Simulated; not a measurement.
# Nd4Sb4Au4, PBE: a self-consistent calculation at fixed positions

Program: an electronic-structure code (development build), plane waves with its own PAW datasets. The cell is disordered. It was generated, and needn't be a real material.

## Input

Lengths are in Å, energies in eV and positions fractional. Keys for the starting density, mixing and convergence are left out.

```yaml
crystal:
  lattice:
    - [7.956803, -1.216523, -1.286118]
    - [-0.249697, 7.078458, 0.410736]
    - [-0.857467, -1.225828, 6.019026]
  atoms:
    - { symbol: Nd, position: [0.838541, 0.729713, 0.939915] }
    - { symbol: Nd, position: [0.538125, 0.003482, 0.737416] }
    - { symbol: Sb, position: [0.296734, 0.223403, 0.189979] }
    - { symbol: Sb, position: [0.331762, 0.566951, 0.487368] }
    - { symbol: Sb, position: [0.707794, 0.369062, 0.141912] }
    - { symbol: Sb, position: [0.607719, 0.384356, 0.536511] }
    - { symbol: Au, position: [0.96075, 0.945917, 0.448196] }
    - { symbol: Au, position: [0.639933, 0.022702, 0.287092] }
    - { symbol: Au, position: [0.220826, 0.854919, 0.280157] }
    - { symbol: Au, position: [0.183741, 0.900927, 0.839552] }
    - { symbol: Nd, position: [0.416975, 0.608533, 0.017913] }
    - { symbol: Nd, position: [0.968237, 0.287411, 0.830617] }
kpoints:
  mp_grid: { grid: [3, 3, 3], shift: [0.0, 0.5, 0.0] }
magnetization:
  spin_polarized: false
scf:
  occupations: { method: fermi_dirac }
  lower_state_search: "off"
hamiltonian:
  pseudopotentials: { kind: paw }
  xc: pbe
basis:
  ecutwfc: 420
```

## Result

- Free energy: -107854.9336 eV per cell, -8987.9111 eV per atom (its zero depends on the PAW datasets)
- Energy extrapolated to zero smearing: -107853.6689 eV per cell
- Valence electrons: 192
- k-points at the start of the run: 14
- Spin: not polarised

Electrons near each atom are the smooth valence density's integral over a sphere (radii in Å: Nd 1.40, Sb 1.40, Au 1.40). The spheres may overlap, only waves up to 11 Å⁻¹ are summed, and the values aren't ionic charges.

| Atom | Electrons |
|---|---|
| Nd 1 | 11.56 |
| Nd 2 | 11.59 |
| Sb 3 | 13.24 |
| Sb 4 | 13.25 |
| Sb 5 | 13.26 |
| Sb 6 | 13.31 |
| Au 7 | 17.82 |
| Au 8 | 17.88 |
| Au 9 | 17.93 |
| Au 10 | 17.89 |
| Nd 11 | 11.59 |
| Nd 12 | 11.53 |

Long-wave Fourier components of the smooth valence density, as its integral over the cell times exp(-iG·r), in electrons:

| h k l | d, Å | Re | Im |
|---|---|---|---|
| 1 0 0 | 7.648 | -12.7 | -9.11 |
| 0 1 0 | 6.827 | 27.2 | 8.13 |
| 0 0 1 | 5.875 | -0.42 | -20.1 |
| 1 -1 0 | 5.828 | -5.18 | -19.6 |
| 1 0 -1 | 5.502 | 6.79 | -14.9 |
| 0 1 -1 | 4.960 | -2.66 | 8.72 |
| 1 1 0 | 4.581 | 42.4 | 5.58 |
| 1 1 -1 | 4.311 | -38.0 | -18.8 |
| 1 -1 -1 | 4.258 | -1.33 | -6.39 |
| 1 0 1 | 4.113 | 2.10 | 10.8 |
| 0 1 1 | 4.075 | -12.9 | -5.22 |
| 1 -1 1 | 4.027 | -9.26 | -8.92 |
| 2 0 0 | 3.824 | -18.2 | -9.03 |
| 2 0 -1 | 3.746 | -11.4 | -23.4 |

This state isn't known to be the ground state.
